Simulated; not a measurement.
# Pd4Re2Ca4, r2SCAN: a self-consistent calculation at fixed positions

Program: an electronic-structure code (development build), plane waves with its own PAW datasets. The cell is a known structure type with other elements put in, at an estimated volume. It was generated, and needn't be a real material.

## Input

Lengths are in Å, energies in eV and positions fractional. Keys for the starting density, mixing and convergence are left out.

```yaml
crystal:
  lattice:
    - [0.0, 5.775092, 0.0]
    - [5.015614, -2.887546, 0.0]
    - [1.683358, 0.0, -7.568145]
  atoms:
    - { symbol: Pd, position: [0.25821, 0.2537, 0.99652] }
    - { symbol: Pd, position: [0.00451, 0.7463, 0.50348] }
    - { symbol: Pd, position: [0.74179, 0.7463, 0.00348] }
    - { symbol: Pd, position: [0.99549, 0.2537, 0.49652] }
    - { symbol: Re, position: [0.11899, 0.0, 0.75] }
    - { symbol: Re, position: [0.88101, 0.0, 0.25] }
    - { symbol: Ca, position: [0.48, 0.6998, 0.64933] }
    - { symbol: Ca, position: [0.7802, 0.3002, 0.85067] }
    - { symbol: Ca, position: [0.52, 0.3002, 0.35067] }
    - { symbol: Ca, position: [0.2198, 0.6998, 0.14933] }
kpoints:
  mp_grid: { grid: [4, 4, 3], shift: [0.0, 0.5, 0.0] }
magnetization:
  spin_polarized: false
scf:
  occupations: { method: cold, width: 0.017 }
  lower_state_search: "off"
hamiltonian:
  pseudopotentials: { kind: paw }
  xc: r2scan
basis:
  ecutwfc: 500
```

## Result

- Free energy: -56991.2365 eV per cell, -5699.1237 eV per atom (its zero depends on the PAW datasets)
- Energy extrapolated to zero smearing: -56991.2365 eV per cell
- Valence electrons: 142
- k-points at the start of the run: 16
- Spin: not polarised

Electrons near each atom are the smooth valence density's integral over a sphere (radii in Å: Pd 1.40, Re 1.40, Ca 1.40). The spheres may overlap, only waves up to 11 Å⁻¹ are summed, and the values aren't ionic charges.

| Atom | Electrons |
|---|---|
| Pd 1 | 17.46 |
| Pd 2 | 17.46 |
| Pd 3 | 17.46 |
| Pd 4 | 17.46 |
| Re 5 | 13.57 |
| Re 6 | 13.57 |
| Ca 7 | 8.43 |
| Ca 8 | 8.43 |
| Ca 9 | 8.43 |
| Ca 10 | 8.43 |

Long-wave Fourier components of the smooth valence density, as its integral over the cell times exp(-iG·r), in electrons:

| h k l | d, Å | Re | Im |
|---|---|---|---|
| 1 0 0 | 4.974 | 33.9 | 0.00 |
| 1 -1 0 | 4.974 | 33.9 | 0.00 |
| 0 1 0 | 4.896 | 12.7 | 0.00 |
| 1 0 1 | 4.385 | -14.7 | 0.00 |
| 1 -1 -1 | 4.385 | 14.7 | 0.00 |
| 1 0 -1 | 3.961 | -25.2 | 0.00 |
| 1 -1 1 | 3.961 | 25.2 | 0.00 |
| 0 0 2 | 3.784 | 26.0 | 0.00 |
| 0 1 2 | 3.369 | 7.08 | 0.00 |
| 1 0 2 | 3.186 | 1.77 | 0.00 |
| 1 -1 -2 | 3.186 | 1.77 | 0.00 |
| 2 -1 0 | 2.888 | -3.74 | 0.00 |
| 1 0 -2 | 2.863 | 22.8 | 0.00 |
| 1 -1 2 | 2.863 | 22.8 | 0.00 |

This state isn't known to be the ground state.
